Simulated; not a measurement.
# Al4As4Te4, r2SCAN: a self-consistent calculation at fixed positions

Program: an electronic-structure code (development build), plane waves with its own PAW datasets. The cell is a known structure type with other elements put in, then strained and with its atoms displaced. It was generated, and needn't be a real material.

## Input

Lengths are in Å, energies in eV and positions fractional. Keys for the starting density, mixing and convergence are left out.

```yaml
crystal:
  lattice:
    - [7.250442, 0.069739, 0.034979]
    - [0.037447, 3.910261, -0.04079]
    - [0.04587, -0.099617, 9.516943]
  atoms:
    - { symbol: Al, position: [0.226188, 0.249147, 0.344237] }
    - { symbol: Al, position: [0.280688, 0.736083, 0.842433] }
    - { symbol: Al, position: [0.730805, 0.259645, 0.165475] }
    - { symbol: Al, position: [0.756993, 0.748447, 0.668231] }
    - { symbol: As, position: [0.089441, 0.24123, 0.036091] }
    - { symbol: As, position: [0.406872, 0.750363, 0.532988] }
    - { symbol: As, position: [0.602452, 0.262039, 0.451924] }
    - { symbol: As, position: [0.899452, 0.765835, 0.96087] }
    - { symbol: Te, position: [0.086741, 0.247833, 0.648696] }
    - { symbol: Te, position: [0.417216, 0.749085, 0.148173] }
    - { symbol: Te, position: [0.566505, 0.218878, 0.845665] }
    - { symbol: Te, position: [0.918147, 0.744284, 0.350298] }
kpoints:
  mp_grid: { grid: [3, 5, 2], shift: [0.5, 0.5, 0.5] }
magnetization:
  spin_polarized: false
scf:
  occupations: { method: fermi_dirac }
  lower_state_search: "off"
hamiltonian:
  pseudopotentials: { kind: paw }
  xc: r2scan
basis:
  ecutwfc: 500
```

## Result

- Free energy: -49597.4460 eV per cell, -4133.1205 eV per atom (its zero depends on the PAW datasets)
- Energy extrapolated to zero smearing: -49597.3441 eV per cell
- Valence electrons: 136
- k-points at the start of the run: 15
- Spin: not polarised

Electrons near each atom are the smooth valence density's integral over a sphere (radii in Å: Al 1.40, As 1.40, Te 1.40). The spheres may overlap, only waves up to 11 Å⁻¹ are summed, and the values aren't ionic charges.

| Atom | Electrons |
|---|---|
| Al 1 | 1.73 |
| Al 2 | 1.77 |
| Al 3 | 1.75 |
| Al 4 | 1.73 |
| As 5 | 14.02 |
| As 6 | 14.02 |
| As 7 | 14.02 |
| As 8 | 14.03 |
| Te 9 | 14.08 |
| Te 10 | 14.10 |
| Te 11 | 14.15 |
| Te 12 | 14.12 |

Long-wave Fourier components of the smooth valence density, as its integral over the cell times exp(-iG·r), in electrons:

| h k l | d, Å | Re | Im |
|---|---|---|---|
| 0 0 1 | 9.515 | -0.15 | -0.73 |
| 1 0 0 | 7.249 | -0.80 | -0.19 |
| 1 0 1 | 5.794 | 15.2 | -0.63 |
| 1 0 -1 | 5.739 | 12.2 | -0.04 |
| 0 0 2 | 4.758 | 25.6 | 2.28 |
| 1 0 2 | 3.996 | -28.5 | -1.27 |
| 1 0 -2 | 3.959 | 31.1 | 1.43 |
| 0 1 0 | 3.909 | 2.67 | 0.20 |
| 0 1 -1 | 3.643 | -17.6 | -2.37 |
| 2 0 0 | 3.625 | 35.9 | 1.06 |
| 0 1 1 | 3.589 | 24.9 | 2.81 |
| 1 1 0 | 3.469 | -0.89 | -0.10 |
| 1 -1 0 | 3.413 | 0.87 | 0.93 |
| 2 0 1 | 3.398 | 19.5 | 2.82 |

This state isn't known to be the ground state.
